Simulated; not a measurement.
# Se2As2Ca, a composed functional: a self-consistent calculation at fixed positions

Program: an electronic-structure code (development build), plane waves with its own PAW datasets. The cell is a known structure type with other elements put in, then strained and with its atoms displaced. It was generated, and needn't be a real material.

## Input

Lengths are in Å, energies in eV and positions fractional. Keys for the starting density, mixing and convergence are left out.

```yaml
crystal:
  lattice:
    - [2.263222, 3.989958, 0.026546]
    - [-2.180904, 3.942431, -0.015353]
    - [0.068468, 0.01056, 7.461557]
  atoms:
    - { symbol: Se, position: [0.308963, 0.374356, 0.624984] }
    - { symbol: Se, position: [0.71206, 0.621582, 0.363103] }
    - { symbol: As, position: [0.328511, 0.318572, 0.230562] }
    - { symbol: As, position: [0.639633, 0.702108, 0.777698] }
    - { symbol: Ca, position: [0.043201, 0.991949, 0.997759] }
kpoints:
  mp_grid: { grid: [3, 3, 2], shift: [0, 0, 0] }
magnetization:
  spin_polarized: false
scf:
  occupations: { method: fermi_dirac, width: 0.0667 }
hamiltonian:
  pseudopotentials: { kind: paw }
  xc: { preset: r2scan0, exx: 0.083 }
basis:
  ecutwfc: 500
```

## Result

The hybrid ran on the mesh above. Its free energy and density were then corrected to a 5×5×3 mesh, by adding the change that an r2SCAN run showed between the two meshes.

- Free energy: -22505.2815 eV per cell, -4501.0563 eV per atom (its zero depends on the PAW datasets)
- Valence electrons: 72
- k-points at the start of the run: 10
- Spin: not polarised

Electrons near each atom are the smooth valence density's integral over a sphere (radii in Å: Se 1.40, As 1.40, Ca 1.40). The spheres may overlap, only waves up to 11 Å⁻¹ are summed, and the values aren't ionic charges.

| Atom | Electrons |
|---|---|
| Se 1 | 14.72 |
| Se 2 | 14.79 |
| As 3 | 13.83 |
| As 4 | 13.80 |
| Ca 5 | 8.38 |

Long-wave Fourier components of the smooth valence density, as its integral over the cell times exp(-iG·r), in electrons:

| h k l | d, Å | Re | Im |
|---|---|---|---|
| 0 0 1 | 7.461 | -7.38 | -0.73 |
| 1 1 0 | 3.966 | -18.3 | -1.40 |
| 1 0 0 | 3.911 | -14.0 | -2.61 |
| 0 1 0 | 3.842 | -19.3 | 0.68 |
| 0 0 2 | 3.730 | -17.0 | 1.18 |
| 1 1 1 | 3.505 | 13.7 | -1.03 |
| 1 1 -1 | 3.498 | 9.11 | -4.77 |
| 1 0 1 | 3.490 | 7.57 | -3.75 |
| 1 0 -1 | 3.439 | 10.1 | 1.40 |
| 0 1 -1 | 3.436 | 24.3 | -0.48 |
| 0 1 1 | 3.395 | 8.30 | 3.52 |
| 1 0 2 | 2.724 | -8.40 | -1.17 |
| 1 1 2 | 2.720 | 38.3 | -0.79 |
| 1 1 -2 | 2.714 | -6.39 | 1.44 |

This state isn't known to be the ground state.
